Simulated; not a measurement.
# Cu8Si4Zr6, PBE: a self-consistent calculation at fixed positions

Program: an electronic-structure code (development build), plane waves with its own PAW datasets. The cell is a slab in vacuum. It was generated, and needn't be a real material.

## Input

Lengths are in Å, energies in eV and positions fractional. Keys for the starting density, mixing and convergence are left out.

```yaml
crystal:
  lattice:
    - [7.608216, 0.0, 0.0]
    - [2.707144, 5.980181, 0.0]
    - [0.0, 0.0, 15.312105]
  atoms:
    - { symbol: Cu, position: [0.940793, 0.03083, 0.044297] }
    - { symbol: Cu, position: [0.586448, 0.202993, 0.258897] }
    - { symbol: Cu, position: [0.924284, 0.927933, 0.206022] }
    - { symbol: Cu, position: [0.578343, 0.094022, 0.414431] }
    - { symbol: Cu, position: [0.576064, 0.073199, 0.099144] }
    - { symbol: Cu, position: [0.258189, 0.242877, 0.308122] }
    - { symbol: Cu, position: [0.749008, 0.37129, 0.153519] }
    - { symbol: Cu, position: [0.43176, 0.538902, 0.363627] }
    - { symbol: Si, position: [0.325164, 0.339482, 0.009627] }
    - { symbol: Si, position: [0.982069, 0.5237, 0.220289] }
    - { symbol: Si, position: [0.538251, 0.743972, 0.077956] }
    - { symbol: Si, position: [0.209417, 0.907597, 0.293993] }
    - { symbol: Zr, position: [0.314751, 0.555242, 0.16159] }
    - { symbol: Zr, position: [0.987648, 0.721586, 0.381834] }
    - { symbol: Zr, position: [0.228553, 0.086848, 0.135719] }
    - { symbol: Zr, position: [0.865814, 0.283803, 0.349658] }
    - { symbol: Zr, position: [0.930949, 0.621189, 0.047773] }
    - { symbol: Zr, position: [0.590192, 0.802636, 0.256539] }
kpoints:
  mp_grid: { grid: [3, 3, 1], shift: [0.5, 0.5, 0.0] }
magnetization:
  spin_polarized: false
scf:
  occupations: { method: fermi_dirac }
  lower_state_search: "off"
hamiltonian:
  pseudopotentials: { kind: paw }
  xc: pbe
basis:
  ecutwfc: 420
```

## Result

- Free energy: -80643.7043 eV per cell, -4480.2058 eV per atom (its zero depends on the PAW datasets)
- Energy extrapolated to zero smearing: -80643.4442 eV per cell
- Valence electrons: 240
- k-points at the start of the run: 5
- Spin: not polarised

Electrons near each atom are the smooth valence density's integral over a sphere (radii in Å: Cu 1.40, Si 1.40, Zr 1.40). The spheres may overlap, only waves up to 11 Å⁻¹ are summed, and the values aren't ionic charges.

| Atom | Electrons |
|---|---|
| Cu 1 | 18.29 |
| Cu 2 | 18.76 |
| Cu 3 | 18.61 |
| Cu 4 | 18.21 |
| Cu 5 | 18.66 |
| Cu 6 | 18.60 |
| Cu 7 | 18.50 |
| Cu 8 | 18.33 |
| Si 9 | 3.13 |
| Si 10 | 3.54 |
| Si 11 | 3.41 |
| Si 12 | 3.52 |
| Zr 13 | 9.99 |
| Zr 14 | 9.84 |
| Zr 15 | 10.04 |
| Zr 16 | 9.83 |
| Zr 17 | 9.93 |
| Zr 18 | 9.98 |

Long-wave Fourier components of the smooth valence density, as its integral over the cell times exp(-iG·r), in electrons:

| h k l | d, Å | Re | Im |
|---|---|---|---|
| 0 0 1 | 15.312 | 28.9 | -170 |
| 0 0 2 | 7.656 | -37.4 | -12.4 |
| 1 0 0 | 6.931 | -17.8 | 27.0 |
| 1 0 1 | 6.314 | 41.4 | 34.3 |
| 1 0 -1 | 6.314 | 9.61 | -4.67 |
| 0 1 0 | 5.980 | 29.7 | -39.6 |
| 1 1 0 | 5.885 | 12.5 | 49.6 |
| 0 1 1 | 5.570 | -13.1 | -14.8 |
| 0 1 -1 | 5.570 | 49.5 | 16.4 |
| 1 1 1 | 5.493 | 39.7 | -15.8 |
| 1 1 -1 | 5.493 | -23.1 | 4.70 |
| 1 0 2 | 5.138 | 36.2 | -15.1 |
| 1 0 -2 | 5.138 | -6.50 | 24.7 |
| 0 0 3 | 5.104 | 18.3 | -36.4 |

This state isn't known to be the ground state.
